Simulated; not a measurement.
# Lu2Sr2Cu2Se6, PBE: a self-consistent calculation at fixed positions

Program: an electronic-structure code (development build), plane waves with its own PAW datasets. The cell is a known structure type with other elements put in, at an estimated volume. It was generated, and needn't be a real material.

## Input

Lengths are in Å, energies in eV and positions fractional. Keys for the starting density, mixing and convergence are left out.

```yaml
crystal:
  lattice:
    - [4.112875, 0.0, 0.0]
    - [2.056437, -6.809362, 0.0]
    - [0.0, 0.0, -10.537727]
  atoms:
    - { symbol: Lu, position: [0.0, 0.0, 0.0] }
    - { symbol: Lu, position: [0.0, 0.0, 0.5] }
    - { symbol: Sr, position: [0.74784, 0.50432, 0.75] }
    - { symbol: Sr, position: [0.25216, 0.49568, 0.25] }
    - { symbol: Cu, position: [0.47066, 0.05868, 0.75] }
    - { symbol: Cu, position: [0.52934, 0.94132, 0.25] }
    - { symbol: Se, position: [0.36458, 0.27084, 0.9363] }
    - { symbol: Se, position: [0.63542, 0.72916, 0.4363] }
    - { symbol: Se, position: [0.63542, 0.72916, 0.0637] }
    - { symbol: Se, position: [0.36458, 0.27084, 0.5637] }
    - { symbol: Se, position: [0.0758, 0.8484, 0.75] }
    - { symbol: Se, position: [0.9242, 0.1516, 0.25] }
kpoints:
  mp_grid: { grid: [5, 3, 2], shift: [0.5, 0.5, 0.5] }
magnetization:
  spin_polarized: false
scf:
  occupations: { method: fermi_dirac, width: 0.0275 }
  lower_state_search: "off"
hamiltonian:
  pseudopotentials: { kind: paw }
  xc: pbe
total_charge: 1
basis:
  ecutwfc: 420
```

## Result

- Free energy: -82645.8445 eV per cell, -6887.1537 eV per atom (its zero depends on the PAW datasets)
- Energy extrapolated to zero smearing: -82645.8394 eV per cell
- Valence electrons: 203
- k-points at the start of the run: 8
- Spin: not polarised

Electrons near each atom are the smooth valence density's integral over a sphere (radii in Å: Lu 1.40, Sr 1.40, Cu 1.40, Se 1.40). The spheres may overlap, only waves up to 11 Å⁻¹ are summed, and the values aren't ionic charges.

| Atom | Electrons |
|---|---|
| Lu 1 | 22.76 |
| Lu 2 | 22.76 |
| Sr 3 | 7.99 |
| Sr 4 | 7.99 |
| Cu 5 | 18.56 |
| Cu 6 | 18.56 |
| Se 7 | 15.07 |
| Se 8 | 15.07 |
| Se 9 | 15.07 |
| Se 10 | 15.07 |
| Se 11 | 15.13 |
| Se 12 | 15.13 |

Long-wave Fourier components of the smooth valence density, as its integral over the cell times exp(-iG·r), in electrons:

| h k l | d, Å | Re | Im |
|---|---|---|---|
| 0 1 0 | 6.809 | 71.8 | 0.00 |
| 0 1 1 | 5.719 | 11.0 | 0.00 |
| 0 1 -1 | 5.719 | -11.0 | 0.00 |
| 0 0 2 | 5.269 | 5.08 | 0.00 |
| 0 1 2 | 4.167 | 2.31 | 0.00 |
| 0 1 -2 | 4.167 | 2.31 | 0.00 |
| 1 0 0 | 3.937 | -3.65 | 0.00 |
| 1 1 0 | 3.937 | -3.65 | 0.00 |
| 1 0 1 | 3.688 | 20.1 | 0.00 |
| 1 0 -1 | 3.688 | -20.1 | 0.00 |
| 1 1 1 | 3.688 | -20.1 | 0.00 |
| 1 1 -1 | 3.688 | 20.1 | 0.00 |
| 0 2 0 | 3.405 | 16.6 | 0.00 |
| 0 2 1 | 3.240 | -5.52 | 0.00 |

This state isn't known to be the ground state.
